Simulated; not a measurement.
# GeS4SrLi2, r2SCAN: a self-consistent calculation at fixed positions

Program: an electronic-structure code (development build), plane waves with its own PAW datasets. The cell matches entry 1550651 of the Crystallography Open Database, at 0.962 times its volume per atom.

## Input

Lengths are in Å, energies in eV and positions fractional. Keys for the starting density, mixing and convergence are left out.

```yaml
crystal:
  lattice:
    - [-3.22893761, 3.22893761, 3.82566424]
    - [3.22893761, -3.22893761, 3.82566424]
    - [3.22893761, 3.22893761, -3.82566424]
  atoms:
    - { symbol: Ge, position: [0.5, 0.5, 0.0] }
    - { symbol: S, position: [0.14205, 0.53335, 0.0] }
    - { symbol: S, position: [0.46665, 0.46665, 0.6087] }
    - { symbol: S, position: [0.53335, 0.14205, 0.0] }
    - { symbol: S, position: [0.85795, 0.85795, 0.3913] }
    - { symbol: Sr, position: [0.0, 0.0, 0.0] }
    - { symbol: Li, position: [0.75, 0.25, 0.5] }
    - { symbol: Li, position: [0.25, 0.75, 0.5] }
kpoints:
  mp_grid: { grid: [4, 4, 4], shift: [0.0, 0.0, 0.0] }
magnetization:
  spin_polarized: false
scf:
  occupations: { method: methfessel_paxton, width: 0.1832 }
  lower_state_search: "off"
hamiltonian:
  pseudopotentials: { kind: paw }
  xc: r2scan
basis:
  ecutwfc: 500
```

## Result

- Free energy: -11902.9531 eV per cell, -1487.8691 eV per atom (its zero depends on the PAW datasets)
- Energy extrapolated to zero smearing: -11902.9531 eV per cell
- Valence electrons: 54
- k-points at the start of the run: 13
- Spin: not polarised

Electrons near each atom are the smooth valence density's integral over a sphere (radii in Å: Ge 1.40, S 1.32, Sr 1.40, Li 1.40). The spheres may overlap, only waves up to 11 Å⁻¹ are summed, and the values aren't ionic charges.

| Atom | Electrons |
|---|---|
| Ge 1 | 13.60 |
| S 2 | 5.48 |
| S 3 | 5.48 |
| S 4 | 5.48 |
| S 5 | 5.48 |
| Sr 6 | 7.99 |
| Li 7 | 2.90 |
| Li 8 | 2.90 |

Long-wave Fourier components of the smooth valence density, as its integral over the cell times exp(-iG·r), in electrons:

| h k l | d, Å | Re | Im |
|---|---|---|---|
| 0 1 0 | 4.935 | -7.89 | 0.00 |
| 0 1 -1 | 4.935 | -7.89 | 0.00 |
| 1 0 0 | 4.935 | -7.89 | 0.00 |
| 1 0 -1 | 4.935 | -7.89 | 0.00 |
| 0 0 1 | 4.566 | 15.6 | 0.00 |
| 1 -1 0 | 4.566 | 15.6 | 0.00 |
| 1 1 -1 | 3.826 | 5.69 | 0.00 |
| 1 -1 1 | 3.229 | 9.41 | 0.00 |
| 1 -1 -1 | 3.229 | 9.41 | 0.00 |
| 0 2 -1 | 2.933 | 17.1 | -8.23 |
| 1 1 0 | 2.933 | 17.1 | 8.23 |
| 1 1 -2 | 2.933 | 17.1 | 8.23 |
| 2 0 -1 | 2.933 | 17.1 | -8.23 |
| 1 -2 0 | 2.702 | -3.75 | -4.55 |

This state isn't known to be the ground state.
